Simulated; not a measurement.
# NaS2Cu, PBE0: a self-consistent calculation at fixed positions

Program: an electronic-structure code (development build), plane waves with its own PAW datasets. The cell is a known structure type with other elements put in, at an estimated volume. It was generated, and needn't be a real material.

## Input

Lengths are in Å, energies in eV and positions fractional. Keys for the starting density, mixing and convergence are left out.

```yaml
crystal:
  lattice:
    - [3.518978, 0.0, 0.0]
    - [-1.759489, 3.04753, 0.0]
    - [-1.759489, 1.015843, 6.469054]
  atoms:
    - { symbol: Na, position: [0.5, 0.5, 0.5] }
    - { symbol: S, position: [0.263, 0.737, 0.789] }
    - { symbol: S, position: [0.737, 0.263, 0.211] }
    - { symbol: Cu, position: [0.0, 0.0, 0.0], spin: 1.0 }
kpoints:
  mp_grid: { grid: [6, 6, 3], shift: [0, 0, 0] }
magnetization:
  spin_polarized: true
scf:
  occupations: { method: fermi_dirac }
hamiltonian:
  pseudopotentials: { kind: paw }
  xc: pbe0
basis:
  ecutwfc: 420
```

## Result

- Free energy: -9917.5842 eV per cell, -2479.3960 eV per atom (its zero depends on the PAW datasets)
- Energy extrapolated to zero smearing: -9917.5808 eV per cell
- Valence electrons: 40
- k-points at the start of the run: 34
- Spin: collinear
- Total spin moment of the cell: about 2.0 μB

Electrons near each atom are the smooth valence density's integral over a sphere (radii in Å: Na 1.40, S 1.32, Cu 1.40). The spheres may overlap, only waves up to 11 Å⁻¹ are summed, and the values aren't ionic charges. The spin moments are the program's own, from other spheres that don't overlap.

| Atom | Electrons | Spin moment, μB |
|---|---|---|
| Na 1 | 8.36 | 0.03 |
| S 2 | 5.31 | 0.50 |
| S 3 | 5.31 | 0.50 |
| Cu 4 | 18.49 | 0.64 |

Long-wave Fourier components of the smooth valence density, as its integral over the cell times exp(-iG·r), in electrons:

| h k l | d, Å | Re | Im |
|---|---|---|---|
| 0 0 1 | 6.469 | 12.0 | 0.00 |
| 0 0 2 | 3.235 | 16.5 | 0.00 |
| 0 1 0 | 3.011 | 7.41 | 0.00 |
| 1 0 0 | 3.011 | 7.41 | 0.00 |
| 1 -1 -1 | 3.011 | 7.41 | 0.00 |
| 0 1 1 | 2.908 | 15.9 | 0.00 |
| 1 0 -1 | 2.908 | 15.9 | 0.00 |
| 1 -1 0 | 2.908 | 15.9 | 0.00 |
| 0 1 -1 | 2.581 | 23.3 | 0.00 |
| 1 0 1 | 2.581 | 23.3 | 0.00 |
| 1 -1 -2 | 2.581 | 23.3 | 0.00 |
| 0 1 2 | 2.397 | 5.66 | 0.00 |
| 1 0 -2 | 2.397 | 5.66 | 0.00 |
| 1 -1 1 | 2.397 | 5.66 | 0.00 |

This state isn't known to be the ground state.
